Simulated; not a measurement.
# O4Ga2Au2Ir2, LDA: a self-consistent calculation at fixed positions

Program: an electronic-structure code (development build), plane waves with its own PAW datasets. The cell is a stack of two films. It was generated, and needn't be a real material.

## Input

Lengths are in Å, energies in eV and positions fractional. Keys for the starting density, mixing and convergence are left out.

```yaml
crystal:
  lattice:
    - [2.884748, -0.015393, 0.017669]
    - [-1.429041, -2.518169, -0.031459]
    - [0.110703, 0.163681, 17.968227]
  atoms:
    - { symbol: O, position: [0.890478, 0.89787, 0.684594] }
    - { symbol: O, position: [0.424009, 0.243329, 0.309067] }
    - { symbol: O, position: [0.908425, 0.920324, 0.193081] }
    - { symbol: O, position: [0.49902, 0.209358, 0.555982] }
    - { symbol: Ga, position: [0.160434, 0.509085, 0.629001] }
    - { symbol: Ga, position: [0.222561, 0.609178, 0.251911] }
    - { symbol: Au, position: [0.893771, 0.897557, 0.050386] }
    - { symbol: Au, position: [0.62447, 0.283761, 0.427249] }
    - { symbol: Ir, position: [0.41009, 0.603874, 0.831312], spin: 1.0 }
    - { symbol: Ir, position: [0.020042, 0.971978, 0.930162], spin: 1.0 }
kpoints:
  mp_grid: { grid: [7, 7, 1], shift: [0.0, 0.0, 0.5] }
magnetization:
  spin_polarized: true
scf:
  occupations: { method: fermi_dirac }
hamiltonian:
  pseudopotentials: { kind: paw }
  xc: lda
basis:
  ecutwfc: 420
```

## Result

- Free energy: -58685.6170 eV per cell, -5868.5617 eV per atom (its zero depends on the PAW datasets)
- Energy extrapolated to zero smearing: -58685.5469 eV per cell
- Valence electrons: 122
- k-points at the start of the run: 25
- Spin: collinear, with every site's spin moment under 0.01 μB

Electrons near each atom are the smooth valence density's integral over a sphere (radii in Å: O 0.95, Ga 1.40, Au 1.40, Ir 1.40). The spheres may overlap, only waves up to 11 Å⁻¹ are summed, and the values aren't ionic charges.

| Atom | Electrons |
|---|---|
| O 1 | 5.66 |
| O 2 | 5.74 |
| O 3 | 5.66 |
| O 4 | 5.53 |
| Ga 5 | 12.86 |
| Ga 6 | 13.37 |
| Au 7 | 18.12 |
| Au 8 | 17.69 |
| Ir 9 | 16.12 |
| Ir 10 | 16.65 |

Long-wave Fourier components of the smooth valence density, as its integral over the cell times exp(-iG·r), in electrons:

| h k l | d, Å | Re | Im |
|---|---|---|---|
| 0 0 1 | 17.965 | 7.24 | 0.44 |
| 0 0 2 | 8.982 | 6.06 | 9.41 |
| 0 0 3 | 5.988 | 7.14 | 11.1 |
| 0 0 4 | 4.491 | -6.02 | 2.11 |
| 0 0 5 | 3.593 | 10.3 | -36.3 |
| 0 0 6 | 2.994 | -14.5 | 1.48 |
| 0 0 7 | 2.566 | -2.70 | 3.85 |
| 0 1 0 | 2.525 | 0.55 | 4.96 |
| 1 0 0 | 2.517 | 6.74 | -4.67 |
| 0 1 -1 | 2.507 | 23.0 | 25.3 |
| 0 1 1 | 2.495 | 12.7 | 18.4 |
| 1 -1 0 | 2.493 | 12.4 | 2.43 |
| 1 0 1 | 2.493 | 22.9 | 3.32 |
| 1 0 -1 | 2.492 | 14.9 | 0.35 |

This state isn't known to be the ground state.
